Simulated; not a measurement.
# H8Ru2Mg4, a composed functional: a self-consistent calculation at fixed positions

Program: an electronic-structure code (development build), plane waves with its own PAW datasets. The cell is strained, with displaced atoms. It was generated, and needn't be a real material.

## Input

Lengths are in Å, energies in eV and positions fractional. Keys for the starting density, mixing and convergence are left out.

```yaml
crystal:
  lattice:
    - [3.467991, 4.151685, -0.007701]
    - [3.469295, -4.152771, 0.00082]
    - [0.004738, 0.004886, -4.771158]
  atoms:
    - { symbol: H, position: [0.274841, 0.714579, 0.536217] }
    - { symbol: H, position: [0.730488, 0.283285, 0.004595] }
    - { symbol: H, position: [0.711794, 0.267433, 0.4847] }
    - { symbol: H, position: [0.264697, 0.706869, 0.995346] }
    - { symbol: Ru, position: [0.155197, 0.87749, 0.760021] }
    - { symbol: Ru, position: [0.861985, 0.127318, 0.241335] }
    - { symbol: H, position: [0.865135, 0.661141, 0.751396] }
    - { symbol: H, position: [0.138049, 0.340115, 0.257798] }
    - { symbol: H, position: [0.657928, 0.885601, 0.246824] }
    - { symbol: H, position: [0.338994, 0.090046, 0.762183] }
    - { symbol: Mg, position: [0.660829, 0.955743, 0.732644] }
    - { symbol: Mg, position: [0.347892, 0.070721, 0.277294] }
    - { symbol: Mg, position: [0.929599, 0.663794, 0.248763] }
    - { symbol: Mg, position: [0.075541, 0.36131, 0.751287] }
kpoints:
  mp_grid: { grid: [4, 4, 4], shift: [0.5, 0.0, 0.0] }
magnetization:
  spin_polarized: false
scf:
  occupations: { method: fermi_dirac }
  lower_state_search: "off"
hamiltonian:
  pseudopotentials: { kind: paw }
  xc:
    exchange: { pbe: { weight: 1.0, kappa: 1.022, mu: 0.1275 } }
    correlation: lyp
basis:
  ecutwfc: 420
```

## Result

- Free energy: -19394.9753 eV per cell, -1385.3554 eV per atom (its zero depends on the PAW datasets)
- Energy extrapolated to zero smearing: -19394.9750 eV per cell
- Valence electrons: 80
- k-points at the start of the run: 32
- Spin: not polarised

Electrons near each atom are the smooth valence density's integral over a sphere (radii in Å: H 0.66, Ru 1.40, Mg 1.40). The spheres may overlap, only waves up to 11 Å⁻¹ are summed, and the values aren't ionic charges.

| Atom | Electrons |
|---|---|
| H 1 | 0.74 |
| H 2 | 0.71 |
| H 3 | 0.71 |
| H 4 | 0.72 |
| Ru 5 | 15.98 |
| Ru 6 | 15.78 |
| H 7 | 0.68 |
| H 8 | 0.70 |
| H 9 | 0.79 |
| H 10 | 0.94 |
| Mg 11 | 9.22 |
| Mg 12 | 9.19 |
| Mg 13 | 9.11 |
| Mg 14 | 9.09 |

Long-wave Fourier components of the smooth valence density, as its integral over the cell times exp(-iG·r), in electrons:

| h k l | d, Å | Re | Im |
|---|---|---|---|
| 0 1 0 | 5.325 | 25.3 | -0.74 |
| 1 0 0 | 5.323 | 22.1 | -0.92 |
| 0 0 1 | 4.771 | -0.58 | 0.20 |
| 1 -1 0 | 4.152 | -12.1 | -0.20 |
| 1 0 1 | 3.558 | 14.4 | -0.53 |
| 0 1 1 | 3.554 | -10.5 | 0.22 |
| 0 1 -1 | 3.553 | 8.14 | 0.62 |
| 1 0 -1 | 3.548 | -10.1 | 1.00 |
| 1 1 0 | 3.469 | -3.69 | 1.18 |
| 1 -1 1 | 3.135 | -5.38 | -2.36 |
| 1 -1 -1 | 3.129 | 5.83 | 3.00 |
| 1 1 1 | 2.808 | 3.87 | 0.08 |
| 1 1 -1 | 2.803 | 1.14 | -0.23 |
| 0 2 0 | 2.662 | 3.22 | -1.14 |

This state isn't known to be the ground state.
